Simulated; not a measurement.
# ThH2, r2SCAN: a self-consistent calculation at fixed positions

Program: an electronic-structure code (development build), plane waves with its own PAW datasets. The cell is a known structure type with other elements put in, then strained and with its atoms displaced. It was generated, and needn't be a real material.

## Input

Lengths are in Å, energies in eV and positions fractional. Keys for the starting density, mixing and convergence are left out.

```yaml
crystal:
  lattice:
    - [2.248758, 4.019634, 0.103581]
    - [-2.434806, 4.127049, 0.03187]
    - [0.068389, 0.074579, 4.450948]
  atoms:
    - { symbol: Th, position: [0.976064, 0.004072, 0.93354] }
    - { symbol: H, position: [0.319207, 0.367098, 0.505605] }
    - { symbol: H, position: [0.683871, 0.674748, 0.505677] }
kpoints:
  mp_grid: { grid: [5, 4, 4], shift: [0.0, 0.5, 0.0] }
magnetization:
  spin_polarized: false
scf:
  occupations: { method: fermi_dirac }
  lower_state_search: "off"
hamiltonian:
  pseudopotentials: { kind: paw }
  xc: r2scan
basis:
  ecutwfc: 500
```

## Result

- Free energy: -13272.2236 eV per cell, -4424.0745 eV per atom (its zero depends on the PAW datasets)
- Energy extrapolated to zero smearing: -13272.1606 eV per cell
- Valence electrons: 14
- k-points at the start of the run: 40
- Spin: not polarised

Electrons near each atom are the smooth valence density's integral over a sphere (radii in Å: Th 1.40, H 0.66). The spheres may overlap, only waves up to 11 Å⁻¹ are summed, and the values aren't ionic charges.

| Atom | Electrons |
|---|---|
| Th 1 | 8.24 |
| H 2 | 0.50 |
| H 3 | 0.50 |

Long-wave Fourier components of the smooth valence density, as its integral over the cell times exp(-iG·r), in electrons:

| h k l | d, Å | Re | Im |
|---|---|---|---|
| 0 0 1 | 4.447 | 4.13 | 2.78 |
| 0 1 0 | 4.140 | 5.07 | -0.01 |
| 1 1 0 | 4.068 | 4.97 | 0.90 |
| 1 0 0 | 3.976 | 4.92 | 0.88 |
| 1 1 1 | 3.055 | 3.98 | 1.81 |
| 0 1 -1 | 3.046 | 4.24 | -1.70 |
| 1 0 1 | 3.031 | 3.74 | 1.96 |
| 0 1 1 | 3.014 | 4.23 | 1.27 |
| 1 1 -1 | 2.952 | 4.14 | -1.10 |
| 1 0 -1 | 2.902 | 3.90 | -0.89 |
| 1 2 0 | 2.395 | 3.37 | -0.06 |
| 1 -1 0 | 2.339 | 3.18 | 0.52 |
| 2 1 0 | 2.300 | 2.99 | 0.42 |
| 0 0 2 | 2.224 | 2.16 | 1.37 |

This state isn't known to be the ground state.
